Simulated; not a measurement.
# O6Cd2SMg, r2SCAN with spin-orbit coupling: a self-consistent calculation at fixed positions

Program: an electronic-structure code (development build), plane waves with its own PAW datasets. The cell is a known structure type with other elements put in, at an estimated volume. It was generated, and needn't be a real material.

## Input

Lengths are in Å, energies in eV and positions fractional. Keys for the starting density, mixing and convergence are left out.

```yaml
crystal:
  lattice:
    - [0.0, 3.802095, 3.802095]
    - [3.802095, 0.0, 3.802095]
    - [3.802095, 3.802095, 0.0]
  atoms:
    - { symbol: O, position: [0.7393, 0.2607, 0.2607] }
    - { symbol: O, position: [0.2607, 0.7393, 0.2607] }
    - { symbol: O, position: [0.2607, 0.7393, 0.7393] }
    - { symbol: O, position: [0.7393, 0.2607, 0.7393] }
    - { symbol: O, position: [0.2607, 0.2607, 0.7393] }
    - { symbol: O, position: [0.7393, 0.7393, 0.2607] }
    - { symbol: Cd, position: [0.25, 0.25, 0.25] }
    - { symbol: Cd, position: [0.75, 0.75, 0.75] }
    - { symbol: S, position: [0.5, 0.5, 0.5] }
    - { symbol: Mg, position: [0.0, 0.0, 0.0] }
kpoints:
  mp_grid: { grid: [4, 4, 4], shift: [0.0, 0.0, 0.0] }
magnetization:
  noncollinear: true
  spin_orbit: true
scf:
  occupations: { method: fermi_dirac }
hamiltonian:
  pseudopotentials: { kind: paw_fr }
  xc: r2scan
basis:
  ecutwfc: 500
```

## Result

- Free energy: -22759.3587 eV per cell, -2275.9359 eV per atom (its zero depends on the PAW datasets)
- Energy extrapolated to zero smearing: -22759.3577 eV per cell
- Valence electrons: 92
- k-points at the start of the run: 8
- Spin: spinor wavefunctions, with every site's spin moment under 0.01 μB

Electrons near each atom are the smooth valence density's integral over a sphere (radii in Å: O 0.95, Cd 1.40, S 1.32, Mg 1.40). The spheres may overlap, only waves up to 11 Å⁻¹ are summed, and the values aren't ionic charges.

| Atom | Electrons |
|---|---|
| O 1 | 5.70 |
| O 2 | 5.70 |
| O 3 | 5.70 |
| O 4 | 5.70 |
| O 5 | 5.70 |
| O 6 | 5.70 |
| Cd 7 | 18.31 |
| Cd 8 | 18.31 |
| S 9 | 6.54 |
| Mg 10 | 10.08 |

Long-wave Fourier components of the smooth valence density, as its integral over the cell times exp(-iG·r), in electrons:

| h k l | d, Å | Re | Im |
|---|---|---|---|
| 0 1 0 | 4.390 | 2.41 | 0.00 |
| 1 0 0 | 4.390 | 2.41 | 0.00 |
| 1 1 1 | 4.390 | 2.41 | 0.00 |
| 0 0 1 | 4.390 | 2.41 | 0.00 |
| 1 1 0 | 3.802 | -9.48 | 0.00 |
| 0 1 1 | 3.802 | -9.48 | 0.00 |
| 1 0 1 | 3.802 | -9.48 | 0.00 |
| 1 -1 0 | 2.688 | 25.1 | 0.00 |
| 1 2 1 | 2.688 | 25.1 | 0.00 |
| 2 1 1 | 2.688 | 25.1 | 0.00 |
| 0 1 -1 | 2.688 | 25.1 | 0.00 |
| 1 0 -1 | 2.688 | 25.1 | 0.00 |
| 1 1 2 | 2.688 | 25.1 | 0.00 |
| 1 2 0 | 2.293 | 5.50 | 0.00 |

This state isn't known to be the ground state.
